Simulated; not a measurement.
# Ge4S4U4, PBE: a self-consistent calculation at fixed positions

Program: an electronic-structure code (development build), plane waves with its own PAW datasets. The cell matches entry 1537526 of the Crystallography Open Database, at 1.006 times its volume per atom.

## Input

Lengths are in Å, energies in eV and positions fractional. Keys for the starting density, mixing and convergence are left out.

```yaml
crystal:
  lattice:
    - [3.81930707, 0.0, 0.0]
    - [0.0, 3.81930707, 0.0]
    - [0.0, 0.0, 16.646134]
  atoms:
    - { symbol: Ge, position: [0.0, 0.5, 0.316] }
    - { symbol: Ge, position: [0.0, 0.5, 0.816] }
    - { symbol: Ge, position: [0.5, 0.0, 0.184] }
    - { symbol: Ge, position: [0.5, 0.0, 0.684] }
    - { symbol: S, position: [0.0, 0.0, 0.0] }
    - { symbol: S, position: [0.0, 0.0, 0.5] }
    - { symbol: S, position: [0.5, 0.5, 0.0] }
    - { symbol: S, position: [0.5, 0.5, 0.5] }
    - { symbol: U, position: [0.0, 0.5, 0.1444] }
    - { symbol: U, position: [0.0, 0.5, 0.6444] }
    - { symbol: U, position: [0.5, 0.0, 0.3556] }
    - { symbol: U, position: [0.5, 0.0, 0.8556] }
kpoints:
  mp_grid: { grid: [5, 5, 1], shift: [0.5, 0.5, 0.0] }
magnetization:
  spin_polarized: true
scf:
  occupations: { method: fermi_dirac, width: 0.0508 }
hamiltonian:
  pseudopotentials: { kind: paw }
  xc: pbe
basis:
  ecutwfc: 420
```

## Result

- Free energy: -77152.5316 eV per cell, -6429.3776 eV per atom (its zero depends on the PAW datasets)
- Energy extrapolated to zero smearing: -77152.4687 eV per cell
- Valence electrons: 136
- k-points at the start of the run: 13 (the crystal's symmetry wasn't imposed)
- Spin: collinear
- Total spin moment of the cell: about 0.0 μB

Electrons near each atom are the smooth valence density's integral over a sphere (radii in Å: Ge 1.40, S 1.32, U 1.40). The spheres may overlap, only waves up to 11 Å⁻¹ are summed, and the values aren't ionic charges. The spin moments are the program's own, from other spheres that don't overlap.

| Atom | Electrons | Spin moment, μB |
|---|---|---|
| Ge 1 | 13.28 | 0.04 |
| Ge 2 | 13.28 | -0.04 |
| Ge 3 | 13.28 | -0.04 |
| Ge 4 | 13.28 | 0.04 |
| S 5 | 5.18 | -0.03 |
| S 6 | 5.18 | 0.03 |
| S 7 | 5.18 | -0.03 |
| S 8 | 5.18 | 0.03 |
| U 9 | 10.97 | 1.44 |
| U 10 | 10.97 | -1.44 |
| U 11 | 10.97 | -1.44 |
| U 12 | 10.97 | 1.44 |

Long-wave Fourier components of the smooth valence density, as the integral over the cell of the density times exp(-iG·r), in electrons:

| h k l | d, Å | Re | Im |
|---|---|---|---|
| 0 0 2 | 8.323 | -26.1 | 0.00 |
| 0 0 4 | 4.162 | -17.8 | 0.00 |
| 0 1 2 | 3.471 | 0.00 | -4.88 |
| 0 1 -2 | 3.471 | 0.00 | 4.88 |
| 1 0 2 | 3.471 | 0.00 | 4.88 |
| 1 0 -2 | 3.471 | 0.00 | -4.88 |
| 0 1 4 | 2.814 | 0.00 | 28.0 |
| 0 1 -4 | 2.814 | 0.00 | -28.0 |
| 1 0 4 | 2.814 | 0.00 | -28.0 |
| 1 0 -4 | 2.814 | 0.00 | 28.0 |
| 0 0 6 | 2.774 | 51.3 | 0.00 |
| 1 1 0 | 2.701 | -45.6 | 0.00 |
| 1 -1 0 | 2.701 | -45.6 | 0.00 |
| 1 1 2 | 2.569 | 35.0 | 0.00 |

This state isn't known to be the ground state. An open f shell has many self-consistent states, and a run often ends in a higher one.
